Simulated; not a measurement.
# Co4Dy2, PBE: a self-consistent calculation at fixed positions

Program: an electronic-structure code (development build), plane waves with its own PAW datasets. The cell is a known structure type with other elements put in, then strained and with its atoms displaced. It was generated, and needn't be a real material.

## Input

Lengths are in Å, energies in eV and positions fractional. Keys for the starting density, mixing and convergence are left out.

```yaml
crystal:
  lattice:
    - [5.13055, -0.063751, -0.017036]
    - [-2.620485, 4.547812, -0.009659]
    - [0.022839, -3.02783, 4.20643]
  atoms:
    - { symbol: Co, position: [0.490232, 0.977342, 0.993766] }
    - { symbol: Co, position: [0.013191, 0.512379, 0.002075] }
    - { symbol: Co, position: [0.505454, 0.516654, 0.999572] }
    - { symbol: Co, position: [0.485521, 0.023405, 0.519367] }
    - { symbol: Dy, position: [0.119858, 0.233659, 0.357239] }
    - { symbol: Dy, position: [0.881842, 0.76251, 0.635252] }
kpoints:
  mp_grid: { grid: [4, 5, 4], shift: [0.5, 0.5, 0.0] }
magnetization:
  spin_polarized: true
scf:
  occupations: { method: fermi_dirac, width: 0.0582 }
hamiltonian:
  pseudopotentials: { kind: paw }
  xc: pbe
basis:
  ecutwfc: 420
```

## Result

- Free energy: -41716.0415 eV per cell, -6952.6736 eV per atom (its zero depends on the PAW datasets)
- Energy extrapolated to zero smearing: -41715.9565 eV per cell
- Valence electrons: 108
- k-points at the start of the run: 40
- Spin: collinear
- Total spin moment of the cell: about 13.7 μB

Electrons near each atom are the smooth valence density's integral over a sphere (radii in Å: Co 1.39, Dy 1.40). The spheres may overlap, only waves up to 11 Å⁻¹ are summed, and the values aren't ionic charges. The spin moments are the program's own, from other spheres that don't overlap.

| Atom | Electrons | Spin moment, μB |
|---|---|---|
| Co 1 | 16.66 | 1.25 |
| Co 2 | 16.66 | 1.33 |
| Co 3 | 16.67 | 1.24 |
| Co 4 | 16.65 | 1.33 |
| Dy 5 | 17.98 | 4.58 |
| Dy 6 | 17.98 | 4.59 |

Long-wave Fourier components of the smooth valence density, as its integral over the cell times exp(-iG·r), in electrons:

| h k l | d, Å | Re | Im |
|---|---|---|---|
| 0 1 -1 | 4.261 | -7.23 | 4.12 |
| 1 -1 0 | 4.246 | -5.66 | -1.56 |
| 0 0 1 | 4.194 | 9.33 | 1.71 |
| 1 0 0 | 4.152 | -6.41 | -3.02 |
| 1 -1 1 | 3.661 | 0.89 | 3.45 |
| 0 1 0 | 3.654 | 2.43 | 2.49 |
| 1 0 -1 | 3.630 | 1.09 | 2.12 |
| 1 -2 1 | 2.624 | 22.5 | 3.69 |
| 0 1 -2 | 2.591 | -22.2 | 4.53 |
| 1 -1 -1 | 2.582 | -22.7 | 7.06 |
| 1 1 -1 | 2.568 | 22.3 | -1.44 |
| 2 -1 0 | 2.565 | 21.6 | 3.59 |
| 1 0 1 | 2.550 | -21.8 | -2.65 |
| 1 -2 2 | 2.228 | -33.7 | -1.58 |

This state isn't known to be the ground state. An open f shell has many self-consistent states, and a run often ends in a higher one.
